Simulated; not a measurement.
# Mn2Co2O8Li2, PBE +U: a self-consistent calculation at fixed positions

Program: an electronic-structure code (development build), plane waves with its own PAW datasets. The cell is a known structure type with other elements put in, at an estimated volume. It was generated, and needn't be a real material.

## Input

Lengths are in Å, energies in eV and positions fractional. Keys for the starting density, mixing and convergence are left out.

```yaml
crystal:
  lattice:
    - [2.72147189, 4.16433537, 0.0]
    - [2.72147189, -4.16433537, 0.0]
    - [0.0, 0.0, -6.03266135]
  atoms:
    - { symbol: Mn, position: [0.851, 0.149, 0.75] }
    - { symbol: Mn, position: [0.149, 0.851, 0.25] }
    - { symbol: Co, position: [0.5, 0.5, 0.0] }
    - { symbol: Co, position: [0.5, 0.5, 0.5] }
    - { symbol: O, position: [0.7335, 0.7717, 0.75] }
    - { symbol: O, position: [0.2665, 0.2283, 0.25] }
    - { symbol: O, position: [0.7717, 0.7335, 0.25] }
    - { symbol: O, position: [0.2283, 0.2665, 0.75] }
    - { symbol: O, position: [0.2584, 0.7416, 0.4686] }
    - { symbol: O, position: [0.7416, 0.2584, 0.9686] }
    - { symbol: O, position: [0.7416, 0.2584, 0.5314] }
    - { symbol: O, position: [0.2584, 0.7416, 0.0314] }
    - { symbol: Li, position: [0.1641, 0.8359, 0.75] }
    - { symbol: Li, position: [0.8359, 0.1641, 0.25] }
kpoints:
  mp_grid: { grid: [4, 4, 3], shift: [0.0, 0.0, 0.5] }
magnetization:
  spin_polarized: true
scf:
  occupations: { method: fermi_dirac, width: 0.0853 }
hamiltonian:
  pseudopotentials: { kind: paw }
  xc: pbe
  hubbard:
    projectors: all-electron-ortho-atomic
    sites:
      - { species: Co, l: d, u_eff: 4.17 }
      - { species: Mn, l: d, u_eff: 3.41 }
basis:
  ecutwfc: 420
```

## Result

- Free energy: -22989.4218 eV per cell, -1642.1016 eV per atom (its zero depends on the PAW datasets)
- Energy extrapolated to zero smearing: -22989.4217 eV per cell
- Valence electrons: 118
- k-points at the start of the run: 26 (the crystal's symmetry wasn't imposed)
- Spin: collinear
- Total spin moment of the cell: about -2.0 μB

Electrons near each atom are the smooth valence density's integral over a sphere (radii in Å: Mn 1.40, Co 1.39, O 0.95, Li 1.40). The spheres may overlap, only waves up to 11 Å⁻¹ are summed, and the values aren't ionic charges. The spin moments are the program's own, from other spheres that don't overlap.

| Atom | Electrons | Spin moment, μB |
|---|---|---|
| Mn 1 | 17.75 | 1.31 |
| Mn 2 | 17.75 | 1.31 |
| Co 3 | 16.73 | -2.50 |
| Co 4 | 16.73 | -2.50 |
| O 5 | 5.77 | -0.02 |
| O 6 | 5.77 | -0.02 |
| O 7 | 5.76 | -0.01 |
| O 8 | 5.76 | -0.01 |
| O 9 | 5.83 | 0.03 |
| O 10 | 5.83 | 0.03 |
| O 11 | 5.83 | 0.03 |
| O 12 | 5.83 | 0.03 |
| Li 13 | 3.79 | 0.00 |
| Li 14 | 3.79 | 0.00 |

Long-wave Fourier components of the smooth valence density, as its integral over the cell times exp(-iG·r), in electrons:

| h k l | d, Å | Re | Im |
|---|---|---|---|
| 0 1 0 | 4.556 | -12.8 | 0.00 |
| 1 0 0 | 4.556 | -12.9 | 0.00 |
| 1 -1 0 | 4.164 | 18.7 | 0.00 |
| 0 1 1 | 3.636 | 18.5 | 0.00 |
| 0 1 -1 | 3.636 | -18.5 | 0.00 |
| 1 0 1 | 3.636 | -18.5 | 0.00 |
| 1 0 -1 | 3.636 | 18.5 | 0.00 |
| 1 -1 1 | 3.427 | -21.5 | 0.00 |
| 1 -1 -1 | 3.427 | 21.5 | 0.00 |
| 0 0 2 | 3.016 | -0.60 | 0.00 |
| 1 1 0 | 2.721 | 46.3 | 0.00 |
| 0 1 2 | 2.515 | -36.1 | 0.00 |
| 0 1 -2 | 2.515 | -36.1 | 0.00 |
| 1 0 2 | 2.515 | -36.2 | 0.00 |

This state isn't known to be the ground state.
